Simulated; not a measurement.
# Cl8Co2Ag4, a composed functional: a self-consistent calculation at fixed positions

Program: an electronic-structure code (development build), plane waves with its own PAW datasets. The cell is a known structure type with other elements put in, at an estimated volume. It was generated, and needn't be a real material.

## Input

Lengths are in Å, energies in eV and positions fractional. Keys for the starting density, mixing and convergence are left out.

```yaml
crystal:
  lattice:
    - [5.06135865, 4.03935322, 0.0]
    - [5.06135865, -4.03935322, 0.0]
    - [0.0, 0.0, -8.10579975]
  atoms:
    - { symbol: Cl, position: [0.7716, 0.7716, 0.0] }
    - { symbol: Cl, position: [0.7284, 0.7284, 0.5] }
    - { symbol: Cl, position: [0.2284, 0.2284, 0.0] }
    - { symbol: Cl, position: [0.2716, 0.2716, 0.5] }
    - { symbol: Co, position: [0.0, 0.0, 0.0] }
    - { symbol: Co, position: [0.5, 0.5, 0.5] }
    - { symbol: Ag, position: [0.9777, 0.5223, 0.75] }
    - { symbol: Ag, position: [0.5223, 0.9777, 0.25] }
    - { symbol: Ag, position: [0.0223, 0.4777, 0.25] }
    - { symbol: Ag, position: [0.4777, 0.0223, 0.75] }
    - { symbol: Cl, position: [0.815, 0.185, 0.794] }
    - { symbol: Cl, position: [0.685, 0.315, 0.294] }
    - { symbol: Cl, position: [0.185, 0.815, 0.206] }
    - { symbol: Cl, position: [0.315, 0.685, 0.706] }
kpoints:
  mp_grid: { grid: [3, 3, 3], shift: [0.5, 0.5, 0.0] }
magnetization:
  spin_polarized: false
scf:
  occupations: { method: fermi_dirac, width: 0.0129 }
  lower_state_search: "off"
hamiltonian:
  pseudopotentials: { kind: paw }
  xc:
    exchange: { pbe: { weight: 1.0, kappa: 0.529, mu: 0.1551 } }
    correlation: pbesol
basis:
  ecutwfc: 420
```

## Result

- Free energy: -48918.1019 eV per cell, -3494.1501 eV per atom (its zero depends on the PAW datasets)
- Energy extrapolated to zero smearing: -48918.0818 eV per cell
- Valence electrons: 166
- k-points at the start of the run: 8
- Spin: not polarised

Electrons near each atom are the smooth valence density's integral over a sphere (radii in Å: Cl 1.28, Co 1.39, Ag 1.40). The spheres may overlap, only waves up to 11 Å⁻¹ are summed, and the values aren't ionic charges.

| Atom | Electrons |
|---|---|
| Cl 1 | 6.16 |
| Cl 2 | 6.16 |
| Cl 3 | 6.16 |
| Cl 4 | 6.16 |
| Co 5 | 16.55 |
| Co 6 | 16.55 |
| Ag 7 | 17.85 |
| Ag 8 | 17.85 |
| Ag 9 | 17.85 |
| Ag 10 | 17.85 |
| Cl 11 | 6.19 |
| Cl 12 | 6.19 |
| Cl 13 | 6.19 |
| Cl 14 | 6.19 |

Long-wave Fourier components of the smooth valence density, as its integral over the cell times exp(-iG·r), in electrons:

| h k l | d, Å | Re | Im |
|---|---|---|---|
| 1 1 0 | 5.061 | -33.8 | 0.00 |
| 0 1 1 | 4.981 | 35.1 | 0.00 |
| 0 1 -1 | 4.981 | 35.1 | 0.00 |
| 1 0 1 | 4.981 | 35.1 | 0.00 |
| 1 0 -1 | 4.981 | 35.1 | 0.00 |
| 0 0 2 | 4.053 | -28.7 | 0.00 |
| 1 -1 0 | 4.039 | -23.1 | 0.00 |
| 1 -1 1 | 3.615 | 3.47 | 0.00 |
| 1 -1 -1 | 3.615 | -3.47 | 0.00 |
| 0 1 2 | 3.411 | 7.91 | 0.00 |
| 0 1 -2 | 3.411 | -7.91 | 0.00 |
| 1 0 2 | 3.411 | -7.91 | 0.00 |
| 1 0 -2 | 3.411 | 7.91 | 0.00 |
| 1 1 2 | 3.164 | 51.2 | 0.00 |

This state isn't known to be the ground state.
